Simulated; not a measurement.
# Cs4Si2F4, PBE: a self-consistent calculation at fixed positions

Program: an electronic-structure code (development build), plane waves with its own PAW datasets. The cell is a known structure type with other elements put in, at an estimated volume. It was generated, and needn't be a real material.

## Input

Lengths are in Å, energies in eV and positions fractional. Keys for the starting density, mixing and convergence are left out.

```yaml
crystal:
  lattice:
    - [0.0, 0.0, 6.088896]
    - [6.840524, -3.590268, 3.044448]
    - [6.840524, 3.590268, -3.044448]
  atoms:
    - { symbol: Cs, position: [0.3356, 0.0173, 0.6885] }
    - { symbol: Cs, position: [0.6644, 0.9827, 0.3115] }
    - { symbol: Cs, position: [0.1644, 0.6885, 0.0173] }
    - { symbol: Cs, position: [0.8356, 0.3115, 0.9827] }
    - { symbol: Si, position: [0.25, 0.5, 0.5] }
    - { symbol: Si, position: [0.75, 0.5, 0.5] }
    - { symbol: F, position: [0.3458, 0.7452, 0.4368] }
    - { symbol: F, position: [0.6542, 0.2548, 0.5632] }
    - { symbol: F, position: [0.1542, 0.4368, 0.7452] }
    - { symbol: F, position: [0.8458, 0.5632, 0.2548] }
kpoints:
  mp_grid: { grid: [4, 3, 3], shift: [0.0, 0.5, 0.5] }
magnetization:
  spin_polarized: false
scf:
  occupations: { method: fermi_dirac, width: 0.0316 }
  lower_state_search: "off"
hamiltonian:
  pseudopotentials: { kind: paw }
  xc: pbe
basis:
  ecutwfc: 420
```

## Result

- Free energy: -27186.2350 eV per cell, -2718.6235 eV per atom (its zero depends on the PAW datasets)
- Energy extrapolated to zero smearing: -27186.2234 eV per cell
- Valence electrons: 72
- k-points at the start of the run: 14
- Spin: not polarised

Electrons near each atom are the smooth valence density's integral over a sphere (radii in Å: Cs 1.40, Si 1.40, F 0.96). The spheres may overlap, only waves up to 11 Å⁻¹ are summed, and the values aren't ionic charges.

| Atom | Electrons |
|---|---|
| Cs 1 | 6.69 |
| Cs 2 | 6.69 |
| Cs 3 | 6.69 |
| Cs 4 | 6.69 |
| Si 5 | 2.89 |
| Si 6 | 2.89 |
| F 7 | 6.63 |
| F 8 | 6.63 |
| F 9 | 6.63 |
| F 10 | 6.63 |

Long-wave Fourier components of the smooth valence density, as its integral over the cell times exp(-iG·r), in electrons:

| h k l | d, Å | Re | Im |
|---|---|---|---|
| 0 1 1 | 6.840 | 9.85 | 0.00 |
| 0 1 0 | 6.358 | -10.6 | 0.00 |
| 0 0 1 | 6.358 | -10.6 | 0.00 |
| 0 1 2 | 3.850 | -9.93 | 0.00 |
| 0 2 1 | 3.850 | -9.93 | 0.00 |
| 1 0 -2 | 3.842 | -3.79 | 0.00 |
| 1 1 1 | 3.842 | -3.79 | 0.00 |
| 1 2 0 | 3.842 | 3.79 | 0.00 |
| 1 -1 -1 | 3.842 | 3.79 | 0.00 |
| 0 1 -1 | 3.590 | -13.5 | 0.00 |
| 0 2 2 | 3.420 | -25.7 | 0.00 |
| 0 2 0 | 3.179 | 0.23 | 0.00 |
| 0 0 2 | 3.179 | 0.23 | 0.00 |
| 2 1 -1 | 3.044 | 32.2 | 0.00 |

This state isn't known to be the ground state.
